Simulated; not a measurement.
# CdTiO3, a composed functional: a self-consistent calculation at fixed positions

Program: an electronic-structure code (development build), plane waves with its own PAW datasets. The cell is a known structure type with other elements put in, at an estimated volume. It was generated, and needn't be a real material.

## Input

Lengths are in Å, energies in eV and positions fractional. Keys for the starting density, mixing and convergence are left out.

```yaml
crystal:
  lattice:
    - [3.7922828, 0.0, 0.0]
    - [0.0, 3.7922828, 0.0]
    - [0.0, 0.0, 3.7922828]
  atoms:
    - { symbol: Cd, position: [0.0, 0.0, 0.0] }
    - { symbol: Ti, position: [0.5, 0.5, 0.5] }
    - { symbol: O, position: [0.5, 0.5, 0.0] }
    - { symbol: O, position: [0.5, 0.0, 0.5] }
    - { symbol: O, position: [0.0, 0.5, 0.5] }
kpoints:
  mp_grid: { grid: [3, 3, 3], shift: [0, 0, 0] }
magnetization:
  spin_polarized: false
scf:
  occupations: { method: methfessel_paxton, width: 0.2025 }
hamiltonian:
  pseudopotentials: { kind: paw }
  xc:
    exchange: pbe
    correlation: pbe
    exx: [{ coeff: 0.218, omega: 0.562 }, { coeff: 0.043 }]
basis:
  ecutwfc: 420
```

## Result

The hybrid ran on the mesh above. Its free energy and density were then corrected to a 5×5×5 mesh, by adding the change that a PBE run showed between the two meshes.

- Free energy: -12461.4138 eV per cell, -2492.2828 eV per atom (its zero depends on the PAW datasets)
- Valence electrons: 50
- k-points at the start of the run: 4
- Spin: not polarised

Electrons near each atom are the smooth valence density's integral over a sphere (radii in Å: Cd 1.40, Ti 1.40, O 0.95). The spheres may overlap, only waves up to 11 Å⁻¹ are summed, and the values aren't ionic charges.

| Atom | Electrons |
|---|---|
| Cd 1 | 18.33 |
| Ti 2 | 12.57 |
| O 3 | 5.79 |
| O 4 | 5.79 |
| O 5 | 5.79 |

Long-wave Fourier components of the smooth valence density, as the integral over the cell of the density times exp(-iG·r), in electrons:

| h k l | d, Å | Re | Im |
|---|---|---|---|
| 0 0 1 | 3.792 | 1.78 | 0.00 |
| 0 1 0 | 3.792 | 1.78 | 0.00 |
| 1 0 0 | 3.792 | 1.78 | 0.00 |
| 0 1 1 | 2.682 | 14.7 | 0.00 |
| 0 1 -1 | 2.682 | 14.7 | 0.00 |
| 1 0 1 | 2.682 | 14.7 | 0.00 |
| 1 0 -1 | 2.682 | 14.7 | 0.00 |
| 1 1 0 | 2.682 | 14.7 | 0.00 |
| 1 -1 0 | 2.682 | 14.7 | 0.00 |
| 1 1 1 | 2.189 | 15.4 | 0.00 |
| 1 1 -1 | 2.189 | 15.4 | 0.00 |
| 1 -1 1 | 2.189 | 15.4 | 0.00 |
| 1 -1 -1 | 2.189 | 15.4 | 0.00 |
| 0 0 2 | 1.896 | 21.6 | 0.00 |

This state isn't known to be the ground state.
